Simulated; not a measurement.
# H6Ho2Ni2, PBE: a self-consistent calculation at fixed positions

Program: an electronic-structure code (development build), plane waves with its own PAW datasets. The cell is a known structure type with other elements put in, at an estimated volume. It was generated, and needn't be a real material.

## Input

Lengths are in Å, energies in eV and positions fractional. Keys for the starting density, mixing and convergence are left out.

```yaml
crystal:
  lattice:
    - [3.53321363, 3.53321363, 0.0]
    - [0.0, 3.53321363, 3.53321363]
    - [3.53321363, 0.0, 3.53321363]
  atoms:
    - { symbol: H, position: [0.25, 0.75, 0.25] }
    - { symbol: H, position: [0.75, 0.25, 0.75] }
    - { symbol: H, position: [0.25, 0.25, 0.75] }
    - { symbol: H, position: [0.75, 0.75, 0.25] }
    - { symbol: H, position: [0.25, 0.75, 0.75] }
    - { symbol: H, position: [0.75, 0.25, 0.25] }
    - { symbol: Ho, position: [0.25, 0.25, 0.25], spin: 4.0 }
    - { symbol: Ho, position: [0.75, 0.75, 0.75], spin: -4.0 }
    - { symbol: Ni, position: [0.0, 0.0, 0.0], spin: 2.0 }
    - { symbol: Ni, position: [0.5, 0.5, 0.5], spin: -2.0 }
kpoints:
  mp_grid: { grid: [5, 5, 5], shift: [0.0, 0.0, 0.0] }
magnetization:
  spin_polarized: true
scf:
  occupations: { method: fermi_dirac }
hamiltonian:
  pseudopotentials: { kind: paw }
  xc: pbe
basis:
  ecutwfc: 420
```

## Result

- Free energy: -34418.3174 eV per cell, -3441.8317 eV per atom (its zero depends on the PAW datasets)
- Energy extrapolated to zero smearing: -34418.1770 eV per cell
- Valence electrons: 84
- k-points at the start of the run: 63 (the crystal's symmetry wasn't imposed)
- Spin: collinear
- Total spin moment of the cell: about 0.0 μB

Electrons near each atom are the smooth valence density's integral over a sphere (radii in Å: H 0.66, Ho 1.40, Ni 1.38). The spheres may overlap, only waves up to 11 Å⁻¹ are summed, and the values aren't ionic charges. The spin moments are the program's own, from other spheres that don't overlap.

| Atom | Electrons | Spin moment, μB |
|---|---|---|
| H 1 | 0.69 | 0.00 |
| H 2 | 0.69 | 0.00 |
| H 3 | 0.69 | 0.00 |
| H 4 | 0.69 | 0.00 |
| H 5 | 0.69 | 0.00 |
| H 6 | 0.69 | 0.00 |
| Ho 7 | 19.03 | 3.40 |
| Ho 8 | 19.03 | -3.40 |
| Ni 9 | 18.09 | 0.00 |
| Ni 10 | 18.09 | 0.00 |

Long-wave Fourier components of the smooth valence density, as its integral over the cell times exp(-iG·r), in electrons:

| h k l | d, Å | Re | Im |
|---|---|---|---|
| 0 1 1 | 3.533 | 0.84 | 0.00 |
| 1 0 1 | 3.533 | 0.84 | 0.00 |
| 1 1 0 | 3.533 | 0.84 | 0.00 |
| 1 2 1 | 2.498 | 47.1 | 0.00 |
| 2 1 1 | 2.498 | 47.1 | 0.00 |
| 0 1 -1 | 2.498 | 47.1 | 0.00 |
| 1 0 -1 | 2.498 | 47.1 | 0.00 |
| 1 1 2 | 2.498 | 47.1 | 0.00 |
| 1 -1 0 | 2.498 | 47.1 | 0.00 |
| 0 0 2 | 2.040 | -0.75 | 0.00 |
| 0 2 0 | 2.040 | -0.75 | 0.00 |
| 2 0 0 | 2.040 | -0.75 | 0.00 |
| 2 2 2 | 2.040 | -0.75 | 0.00 |
| 0 2 2 | 1.767 | 36.6 | 0.00 |

This state isn't known to be the ground state. An open f shell has many self-consistent states, and a run often ends in a higher one.
